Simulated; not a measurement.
# Si2SmAg2Pt2O4, LDA: a self-consistent calculation at fixed positions

Program: an electronic-structure code (development build), plane waves with its own PAW datasets. The cell is a stack of two films. It was generated, and needn't be a real material.

## Input

Lengths are in Å, energies in eV and positions fractional. Keys for the starting density, mixing and convergence are left out.

```yaml
crystal:
  lattice:
    - [4.141608, 0.057662, 0.074462]
    - [0.058026, 4.354909, 0.009529]
    - [0.158978, 0.020218, 9.015521]
  atoms:
    - { symbol: Si, position: [0.185357, 0.150707, 0.299519] }
    - { symbol: Si, position: [0.141019, 0.104781, 0.047823] }
    - { symbol: Sm, position: [0.722833, 0.584748, 0.198001] }
    - { symbol: Ag, position: [0.657102, 0.050365, 0.461102] }
    - { symbol: Ag, position: [0.184479, 0.592792, 0.461013] }
    - { symbol: Pt, position: [0.685851, 0.83944, 0.699249] }
    - { symbol: Pt, position: [0.191675, 0.346558, 0.86156] }
    - { symbol: O, position: [0.954209, 0.148884, 0.679891] }
    - { symbol: O, position: [0.422044, 0.462161, 0.699343] }
    - { symbol: O, position: [0.45637, 0.032575, 0.847478] }
    - { symbol: O, position: [0.917786, 0.716344, 0.856192] }
kpoints:
  mp_grid: { grid: [4, 4, 2], shift: [0.0, 0.5, 0.0] }
magnetization:
  spin_polarized: false
scf:
  occupations: { method: fermi_dirac, width: 0.0751 }
  lower_state_search: "off"
hamiltonian:
  pseudopotentials: { kind: paw }
  xc: lda
basis:
  ecutwfc: 420
```

## Result

- Free energy: -50875.6005 eV per cell, -4625.0546 eV per atom (its zero depends on the PAW datasets)
- Energy extrapolated to zero smearing: -50875.2739 eV per cell
- Valence electrons: 122
- k-points at the start of the run: 16
- Spin: not polarised

Electrons near each atom are the smooth valence density's integral over a sphere (radii in Å: Si 1.40, Sm 1.40, Ag 1.40, Pt 1.40, O 0.95). The spheres may overlap, only waves up to 11 Å⁻¹ are summed, and the values aren't ionic charges.

| Atom | Electrons |
|---|---|
| Si 1 | 3.57 |
| Si 2 | 4.22 |
| Sm 3 | 13.71 |
| Ag 4 | 18.39 |
| Ag 5 | 18.13 |
| Pt 6 | 18.35 |
| Pt 7 | 18.50 |
| O 8 | 5.71 |
| O 9 | 5.77 |
| O 10 | 5.97 |
| O 11 | 5.76 |

Long-wave Fourier components of the smooth valence density, as its integral over the cell times exp(-iG·r), in electrons:

| h k l | d, Å | Re | Im |
|---|---|---|---|
| 0 0 1 | 9.011 | -19.8 | 22.0 |
| 0 0 2 | 4.506 | -5.84 | 16.0 |
| 0 1 0 | 4.354 | -3.69 | 5.24 |
| 1 0 0 | 4.138 | -2.51 | 6.22 |
| 0 1 1 | 3.926 | -4.42 | 0.82 |
| 0 1 -1 | 3.914 | -11.8 | -17.3 |
| 1 0 1 | 3.813 | 11.9 | -7.38 |
| 1 0 -1 | 3.711 | 0.64 | -6.32 |
| 0 1 2 | 3.137 | 13.6 | -4.99 |
| 0 1 -2 | 3.125 | -4.56 | -3.51 |
| 1 0 2 | 3.103 | 24.3 | -8.34 |
| 1 1 0 | 3.041 | -26.6 | 22.0 |
| 0 0 3 | 3.004 | -25.1 | -13.2 |
| 1 0 -2 | 2.995 | -16.7 | -17.9 |

This state isn't known to be the ground state.
